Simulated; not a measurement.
# Y2Si2O7B, r2SCAN: a self-consistent calculation at fixed positions

Program: an electronic-structure code (development build), plane waves with its own PAW datasets. The cell is a crystal's, with a point defect. It was generated, and needn't be a real material.

## Input

Lengths are in Å, energies in eV and positions fractional. Keys for the starting density, mixing and convergence are left out.

```yaml
crystal:
  lattice:
    - [3.505844, 4.569978, -0.007252]
    - [3.491783, -4.559201, -0.000249]
    - [0.981739, 0.005114, -4.730774]
  atoms:
    - { symbol: "Y", position: [0.308941, 0.681876, 0.00743] }
    - { symbol: "Y", position: [0.698027, 0.311506, 0.003884] }
    - { symbol: Si, position: [0.212789, 0.216559, 0.583101] }
    - { symbol: Si, position: [0.777615, 0.784729, 0.414514] }
    - { symbol: O, position: [0.019383, 0.001489, 0.478808] }
    - { symbol: O, position: [0.380968, 0.379612, 0.27676] }
    - { symbol: O, position: [0.622575, 0.636803, 0.695306] }
    - { symbol: O, position: [0.384515, 0.072747, 0.756048] }
    - { symbol: O, position: [0.902687, 0.623901, 0.225073] }
    - { symbol: O, position: [0.602131, 0.90156, 0.240856] }
    - { symbol: O, position: [0.079409, 0.379852, 0.803763] }
    - { symbol: B, position: [0.030248, 0.041197, 0.081377] }
kpoints:
  mp_grid: { grid: [4, 4, 4], shift: [0.5, 0.0, 0.0] }
magnetization:
  spin_polarized: false
scf:
  occupations: { method: fermi_dirac, width: 0.0102 }
  lower_state_search: "off"
hamiltonian:
  pseudopotentials: { kind: paw }
  xc: r2scan
basis:
  ecutwfc: 500
```

## Result

- Free energy: -13145.3965 eV per cell, -1095.4497 eV per atom (its zero depends on the PAW datasets)
- Energy extrapolated to zero smearing: -13145.3950 eV per cell
- Valence electrons: 75
- k-points at the start of the run: 32
- Spin: not polarised

Electrons near each atom are the smooth valence density's integral over a sphere (radii in Å: Y 1.40, Si 1.40, O 0.95, B 1.15). The spheres may overlap, only waves up to 11 Å⁻¹ are summed, and the values aren't ionic charges.

| Atom | Electrons |
|---|---|
| Y 1 | 8.92 |
| Y 2 | 8.87 |
| Si 3 | 6.44 |
| Si 4 | 7.65 |
| O 5 | 5.98 |
| O 6 | 5.88 |
| O 7 | 5.95 |
| O 8 | 5.81 |
| O 9 | 5.88 |
| O 10 | 5.87 |
| O 11 | 5.83 |
| B 12 | 2.46 |

Long-wave Fourier components of the smooth valence density, as its integral over the cell times exp(-iG·r), in electrons:

| h k l | d, Å | Re | Im |
|---|---|---|---|
| 1 0 0 | 5.486 | -4.28 | -0.62 |
| 0 1 0 | 5.472 | -3.84 | 0.60 |
| 0 0 1 | 4.730 | 8.65 | -2.84 |
| 1 -1 0 | 4.565 | 5.05 | 0.50 |
| 1 0 1 | 3.915 | 1.41 | -1.24 |
| 0 1 1 | 3.905 | -2.44 | -2.01 |
| 1 1 0 | 3.425 | -3.28 | -3.01 |
| 1 0 -1 | 3.322 | -9.67 | 0.15 |
| 0 1 -1 | 3.322 | -13.8 | -1.38 |
| 1 -1 1 | 3.287 | -17.1 | -0.45 |
| 1 -1 -1 | 3.282 | -16.6 | 3.76 |
| 1 1 1 | 3.090 | 18.7 | -1.00 |
| 2 -1 0 | 2.784 | 7.13 | -1.44 |
| 1 -2 0 | 2.778 | 6.11 | -1.79 |

This state isn't known to be the ground state.
